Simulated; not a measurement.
# Bi2Hg2O8, a composed functional +U: a self-consistent calculation at fixed positions

Program: an electronic-structure code (development build), plane waves with its own PAW datasets. The cell is a known structure type with other elements put in, at an estimated volume. It was generated, and needn't be a real material.

## Input

Lengths are in Å, energies in eV and positions fractional. Keys for the starting density, mixing and convergence are left out.

```yaml
crystal:
  lattice:
    - [0.0, 4.842311, 0.0]
    - [5.411469, 0.0, 0.0]
    - [-1.574863, 2.421155, -5.75877]
  atoms:
    - { symbol: Bi, position: [0.7625, 0.75, 0.5] }
    - { symbol: Bi, position: [0.2375, 0.25, 0.5] }
    - { symbol: Hg, position: [0.0, 0.0, 0.0] }
    - { symbol: Hg, position: [0.5, 0.5, 0.0] }
    - { symbol: O, position: [0.996, 0.966, 0.69] }
    - { symbol: O, position: [0.186, 0.534, 0.31] }
    - { symbol: O, position: [0.004, 0.034, 0.31] }
    - { symbol: O, position: [0.814, 0.466, 0.69] }
    - { symbol: O, position: [0.354, 0.178, 0.876] }
    - { symbol: O, position: [0.73, 0.322, 0.124] }
    - { symbol: O, position: [0.646, 0.822, 0.124] }
    - { symbol: O, position: [0.27, 0.678, 0.876] }
kpoints:
  mp_grid: { grid: [4, 4, 3], shift: [0.5, 0.5, 0.5] }
magnetization:
  spin_polarized: false
scf:
  occupations: { method: fermi_dirac }
  lower_state_search: "off"
hamiltonian:
  pseudopotentials: { kind: paw }
  xc: { exchange: r2scan, correlation: pbe }
  hubbard:
    projectors: all-electron-ortho-atomic
    sites: [{ species: Hg, l: d, u_eff: 8.88 }]
basis:
  ecutwfc: 500
```

## Result

- Free energy: -56995.3693 eV per cell, -4749.6141 eV per atom (its zero depends on the PAW datasets)
- Energy extrapolated to zero smearing: -56995.2951 eV per cell
- Valence electrons: 118
- k-points at the start of the run: 24
- Spin: not polarised

Electrons near each atom are the smooth valence density's integral over a sphere (radii in Å: Bi 1.40, Hg 1.40, O 0.95). The spheres may overlap, only waves up to 11 Å⁻¹ are summed, and the values aren't ionic charges.

| Atom | Electrons |
|---|---|
| Bi 1 | 12.75 |
| Bi 2 | 12.75 |
| Hg 3 | 19.62 |
| Hg 4 | 19.62 |
| O 5 | 5.76 |
| O 6 | 5.76 |
| O 7 | 5.76 |
| O 8 | 5.76 |
| O 9 | 5.67 |
| O 10 | 5.67 |
| O 11 | 5.67 |
| O 12 | 5.67 |

Eigenvalues of the Hubbard occupation matrices (for one spin):

- Hg 3 5d: 0.85 0.86 0.99 0.99 1.00
- Hg 4 5d: 0.85 0.86 0.99 0.99 1.00

Long-wave Fourier components of the smooth valence density, as its integral over the cell times exp(-iG·r), in electrons:

| h k l | d, Å | Re | Im |
|---|---|---|---|
| 0 0 1 | 5.759 | 17.9 | 0.00 |
| 1 0 0 | 4.464 | 8.58 | 0.00 |
| 1 0 1 | 4.464 | -8.58 | 0.00 |
| 1 1 0 | 3.578 | 17.0 | 0.00 |
| 1 -1 1 | 3.578 | 17.0 | 0.00 |
| 1 1 1 | 3.233 | 42.8 | 0.00 |
| 1 -1 0 | 3.233 | 42.8 | 0.00 |
| 1 0 2 | 3.008 | 13.6 | 0.00 |
| 1 0 -1 | 3.008 | -13.6 | 0.00 |
| 0 0 2 | 2.879 | 26.4 | 0.00 |
| 1 1 -1 | 2.876 | 33.0 | 0.00 |
| 1 -1 2 | 2.876 | 33.0 | 0.00 |
| 0 2 -1 | 2.655 | 20.5 | 0.00 |
| 0 2 0 | 2.610 | 13.1 | 0.00 |

This state isn't known to be the ground state.
